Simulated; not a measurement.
# Sr2InCeO6, PBE +U: a self-consistent calculation at fixed positions

Program: an electronic-structure code (development build), plane waves with its own PAW datasets. The cell is a known structure type with other elements put in, at an estimated volume. It was generated, and needn't be a real material.

## Input

Lengths are in Å, energies in eV and positions fractional. Keys for the starting density, mixing and convergence are left out.

```yaml
crystal:
  lattice:
    - [0.0, 4.23165882, 4.23165882]
    - [4.23165882, 0.0, 4.23165882]
    - [4.23165882, 4.23165882, 0.0]
  atoms:
    - { symbol: Sr, position: [0.25, 0.25, 0.25] }
    - { symbol: Sr, position: [0.75, 0.75, 0.75] }
    - { symbol: In, position: [0.0, 0.0, 0.0] }
    - { symbol: Ce, position: [0.5, 0.5, 0.5] }
    - { symbol: O, position: [0.7451, 0.2549, 0.2549] }
    - { symbol: O, position: [0.2549, 0.7451, 0.2549] }
    - { symbol: O, position: [0.2549, 0.7451, 0.7451] }
    - { symbol: O, position: [0.7451, 0.2549, 0.7451] }
    - { symbol: O, position: [0.2549, 0.2549, 0.7451] }
    - { symbol: O, position: [0.7451, 0.7451, 0.2549] }
kpoints:
  mp_grid: { grid: [4, 4, 4], shift: [0.0, 0.0, 0.0] }
magnetization:
  spin_polarized: true
scf:
  occupations: { method: fermi_dirac }
hamiltonian:
  pseudopotentials: { kind: paw }
  xc: pbe
  hubbard:
    projectors: all-electron-ortho-atomic
    sites:
      - { species: Ce, l: f, u_eff: 3.65 }
      - { species: O, l: p, u_eff: 1.58 }
basis:
  ecutwfc: 420
```

## Result

- Free energy: -22669.3509 eV per cell, -2266.9351 eV per atom (its zero depends on the PAW datasets)
- Energy extrapolated to zero smearing: -22669.2877 eV per cell
- Valence electrons: 81
- k-points at the start of the run: 8
- Spin: collinear, with every site's spin moment under 0.01 μB

Electrons near each atom are the smooth valence density's integral over a sphere (radii in Å: Sr 1.40, In 1.40, Ce 1.40, O 0.95). The spheres may overlap, only waves up to 11 Å⁻¹ are summed, and the values aren't ionic charges.

| Atom | Electrons |
|---|---|
| Sr 1 | 7.91 |
| Sr 2 | 7.91 |
| In 3 | 11.71 |
| Ce 4 | 10.16 |
| O 5 | 5.70 |
| O 6 | 5.70 |
| O 7 | 5.70 |
| O 8 | 5.70 |
| O 9 | 5.70 |
| O 10 | 5.70 |

Long-wave Fourier components of the smooth valence density, as its integral over the cell times exp(-iG·r), in electrons:

| h k l | d, Å | Re | Im |
|---|---|---|---|
| 0 0 1 | 4.886 | 1.10 | 0.00 |
| 0 1 0 | 4.886 | 1.10 | 0.00 |
| 1 0 0 | 4.886 | 1.10 | 0.00 |
| 1 1 1 | 4.886 | 1.10 | 0.00 |
| 0 1 1 | 4.232 | 14.5 | 0.00 |
| 1 0 1 | 4.232 | 14.5 | 0.00 |
| 1 1 0 | 4.232 | 14.5 | 0.00 |
| 0 1 -1 | 2.992 | 12.1 | 0.00 |
| 1 0 -1 | 2.992 | 12.1 | 0.00 |
| 1 1 2 | 2.992 | 12.1 | 0.00 |
| 1 2 1 | 2.992 | 12.1 | 0.00 |
| 1 -1 0 | 2.992 | 12.1 | 0.00 |
| 2 1 1 | 2.992 | 12.1 | 0.00 |
| 0 1 2 | 2.552 | 3.47 | 0.00 |

This state isn't known to be the ground state. An open f shell has many self-consistent states, and a run often ends in a higher one.
